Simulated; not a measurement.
# As3Pt5, PBE: a self-consistent calculation at fixed positions

Program: an electronic-structure code (development build), plane waves with its own PAW datasets. The cell is a known structure type with other elements put in, then strained and with its atoms displaced. It was generated, and needn't be a real material.

## Input

Lengths are in Å, energies in eV and positions fractional. Keys for the starting density, mixing and convergence are left out.

```yaml
crystal:
  lattice:
    - [4.296042, 3.856515, -0.07573]
    - [4.174253, -3.725051, 0.260763]
    - [-0.090961, 0.178559, -3.977152]
  atoms:
    - { symbol: As, position: [0.278147, 0.254343, 0.496817] }
    - { symbol: As, position: [0.761014, 0.741021, 0.538273] }
    - { symbol: Pt, position: [0.522406, 0.994143, 0.033098] }
    - { symbol: Pt, position: [0.040417, 0.455941, 0.968284] }
    - { symbol: Pt, position: [0.458918, 0.515317, 0.985525] }
    - { symbol: As, position: [0.998982, 0.993313, 0.024906] }
    - { symbol: Pt, position: [0.20656, 0.782012, 0.472021] }
    - { symbol: Pt, position: [0.78549, 0.251237, 0.512394] }
kpoints:
  mp_grid: { grid: [3, 3, 5], shift: [0.0, 0.0, 0.0] }
magnetization:
  spin_polarized: false
scf:
  occupations: { method: fermi_dirac }
  lower_state_search: "off"
hamiltonian:
  pseudopotentials: { kind: paw }
  xc: pbe
basis:
  ecutwfc: 420
```

## Result

- Free energy: -77182.1599 eV per cell, -9647.7700 eV per atom (its zero depends on the PAW datasets)
- Energy extrapolated to zero smearing: -77182.0625 eV per cell
- Valence electrons: 135
- k-points at the start of the run: 23
- Spin: not polarised

Electrons near each atom are the smooth valence density's integral over a sphere (radii in Å: As 1.40, Pt 1.40). The spheres may overlap, only waves up to 11 Å⁻¹ are summed, and the values aren't ionic charges.

| Atom | Electrons |
|---|---|
| As 1 | 14.23 |
| As 2 | 14.02 |
| Pt 3 | 17.03 |
| Pt 4 | 17.21 |
| Pt 5 | 17.09 |
| As 6 | 14.27 |
| Pt 7 | 17.13 |
| Pt 8 | 17.06 |

Long-wave Fourier components of the smooth valence density, as its integral over the cell times exp(-iG·r), in electrons:

| h k l | d, Å | Re | Im |
|---|---|---|---|
| 1 0 0 | 5.735 | 3.98 | -5.20 |
| 0 1 0 | 5.541 | 0.17 | -1.95 |
| 1 1 0 | 4.230 | 1.63 | 4.31 |
| 0 0 1 | 3.962 | 1.57 | 0.53 |
| 1 -1 0 | 3.778 | -2.09 | 6.69 |
| 0 1 -1 | 3.381 | -3.22 | 7.61 |
| 1 0 1 | 3.317 | -10.1 | -2.53 |
| 1 0 -1 | 3.205 | -1.24 | -6.06 |
| 0 1 1 | 3.085 | -1.05 | -7.98 |
| 1 1 -1 | 2.962 | -2.80 | 6.36 |
| 2 0 0 | 2.867 | 0.86 | 1.06 |
| 1 -1 1 | 2.866 | -1.02 | 18.0 |
| 1 1 1 | 2.826 | -1.28 | -1.13 |
| 0 2 0 | 2.770 | -0.29 | 8.50 |

This state isn't known to be the ground state.
